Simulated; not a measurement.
# CsEuCl3, PBE: a self-consistent calculation at fixed positions

Program: an electronic-structure code (development build), plane waves with its own PAW datasets. The cell is strained, with displaced atoms. It was generated, and needn't be a real material.

## Input

Lengths are in Å, energies in eV and positions fractional. Keys for the starting density, mixing and convergence are left out.

```yaml
crystal:
  lattice:
    - [5.452103, 0.135426, 0.039652]
    - [0.135426, 5.665353, -0.072654]
    - [0.039872, -0.073057, 5.939689]
  atoms:
    - { symbol: Cs, position: [0.012716, 0.972365, 0.97863] }
    - { symbol: Eu, position: [0.470769, 0.519716, 0.52583] }
    - { symbol: Cl, position: [0.486173, 0.522876, 0.002975] }
    - { symbol: Cl, position: [0.033289, 0.462052, 0.494249] }
    - { symbol: Cl, position: [0.496605, 0.023377, 0.520926] }
kpoints:
  mp_grid: { grid: [4, 3, 3], shift: [0.0, 0.5, 0.0] }
magnetization:
  spin_polarized: true
scf:
  occupations: { method: fermi_dirac }
hamiltonian:
  pseudopotentials: { kind: paw }
  xc: pbe
basis:
  ecutwfc: 420
```

## Result

- Free energy: -17686.4531 eV per cell, -3537.2906 eV per atom (its zero depends on the PAW datasets)
- Energy extrapolated to zero smearing: -17686.4493 eV per cell
- Valence electrons: 47
- k-points at the start of the run: 19
- Spin: collinear
- Total spin moment of the cell: about 7.0 μB

Electrons near each atom are the smooth valence density's integral over a sphere (radii in Å: Cs 1.40, Eu 1.40, Cl 1.28). The spheres may overlap, only waves up to 11 Å⁻¹ are summed, and the values aren't ionic charges. The spin moments are the program's own, from other spheres that don't overlap.

| Atom | Electrons | Spin moment, μB |
|---|---|---|
| Cs 1 | 6.67 | 0.00 |
| Eu 2 | 14.92 | 6.67 |
| Cl 3 | 6.22 | -0.01 |
| Cl 4 | 6.31 | -0.01 |
| Cl 5 | 6.24 | -0.01 |

Long-wave Fourier components of the smooth valence density, as its integral over the cell times exp(-iG·r), in electrons:

| h k l | d, Å | Re | Im |
|---|---|---|---|
| 0 0 1 | 5.938 | -13.5 | 3.63 |
| 0 1 0 | 5.659 | -13.4 | 1.40 |
| 1 0 0 | 5.447 | -13.4 | -4.87 |
| 0 1 -1 | 4.150 | 12.0 | 2.38 |
| 0 1 1 | 4.045 | 11.2 | 1.49 |
| 1 0 1 | 4.044 | 11.9 | 0.49 |
| 1 1 0 | 4.024 | 11.8 | 1.38 |
| 1 0 -1 | 3.984 | 11.0 | 4.51 |
| 1 -1 0 | 3.832 | 11.1 | 4.79 |
| 1 1 -1 | 3.342 | 5.49 | -2.70 |
| 1 1 1 | 3.320 | 4.97 | 0.81 |
| 1 -1 1 | 3.261 | 4.56 | -2.55 |
| 1 -1 -1 | 3.179 | 4.69 | -5.67 |
| 0 0 2 | 2.969 | 22.5 | -3.13 |

This state isn't known to be the ground state.
